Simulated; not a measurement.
# Cs2Hg2Br6, r2SCAN: a self-consistent calculation at fixed positions

Program: an electronic-structure code (development build), plane waves with its own PAW datasets. The cell is strained, with displaced atoms. It was generated, and needn't be a real material.

## Input

Lengths are in Å, energies in eV and positions fractional. Keys for the starting density, mixing and convergence are left out.

```yaml
crystal:
  lattice:
    - [11.640796, 0.049866, -0.012321]
    - [0.024933, 5.840457, 0.04447]
    - [-0.006161, 0.04447, 5.785278]
  atoms:
    - { symbol: Cs, position: [0.008753, 0.037427, 0.01292] }
    - { symbol: Cs, position: [0.505018, 0.002576, 0.024521] }
    - { symbol: Hg, position: [0.265611, 0.508912, 0.475757] }
    - { symbol: Hg, position: [0.759217, 0.454136, 0.493971] }
    - { symbol: Br, position: [0.007198, 0.516617, 0.476818] }
    - { symbol: Br, position: [0.496143, 0.456864, 0.530048] }
    - { symbol: Br, position: [0.240021, 0.942061, 0.477748] }
    - { symbol: Br, position: [0.740706, 0.951152, 0.517692] }
    - { symbol: Br, position: [0.252802, 0.509617, 0.985651] }
    - { symbol: Br, position: [0.763896, 0.559117, 0.997101] }
kpoints:
  mp_grid: { grid: [2, 3, 3], shift: [0.5, 0.0, 0.0] }
magnetization:
  spin_polarized: false
scf:
  occupations: { method: fermi_dirac }
  lower_state_search: "off"
hamiltonian:
  pseudopotentials: { kind: paw }
  xc: r2scan
basis:
  ecutwfc: 500
```

## Result

- Free energy: -55795.6199 eV per cell, -5579.5620 eV per atom (its zero depends on the PAW datasets)
- Energy extrapolated to zero smearing: -55795.5967 eV per cell
- Valence electrons: 100
- k-points at the start of the run: 9
- Spin: not polarised

Electrons near each atom are the smooth valence density's integral over a sphere (radii in Å: Cs 1.40, Hg 1.40, Br 1.40). The spheres may overlap, only waves up to 11 Å⁻¹ are summed, and the values aren't ionic charges.

| Atom | Electrons |
|---|---|
| Cs 1 | 6.66 |
| Cs 2 | 6.66 |
| Hg 3 | 18.41 |
| Hg 4 | 18.30 |
| Br 5 | 6.02 |
| Br 6 | 6.05 |
| Br 7 | 6.09 |
| Br 8 | 6.02 |
| Br 9 | 6.04 |
| Br 10 | 6.01 |

Long-wave Fourier components of the smooth valence density, as its integral over the cell times exp(-iG·r), in electrons:

| h k l | d, Å | Re | Im |
|---|---|---|---|
| 1 0 0 | 11.640 | -0.27 | -0.63 |
| 0 1 0 | 5.840 | -32.4 | -0.35 |
| 2 0 0 | 5.820 | -32.4 | 3.84 |
| 0 0 1 | 5.785 | -32.6 | -4.08 |
| 1 1 0 | 5.238 | 4.32 | 1.85 |
| 1 -1 0 | 5.202 | -4.25 | 0.81 |
| 1 0 -1 | 5.185 | 3.84 | 1.15 |
| 1 0 1 | 5.176 | -1.82 | -1.27 |
| 0 1 1 | 4.142 | 30.8 | 2.97 |
| 2 1 0 | 4.140 | 30.7 | -10.4 |
| 2 0 -1 | 4.107 | 30.1 | -4.92 |
| 2 -1 0 | 4.105 | 29.8 | -3.96 |
| 2 0 1 | 4.098 | 30.6 | -1.79 |
| 0 1 -1 | 4.079 | 30.2 | 0.96 |

This state isn't known to be the ground state.
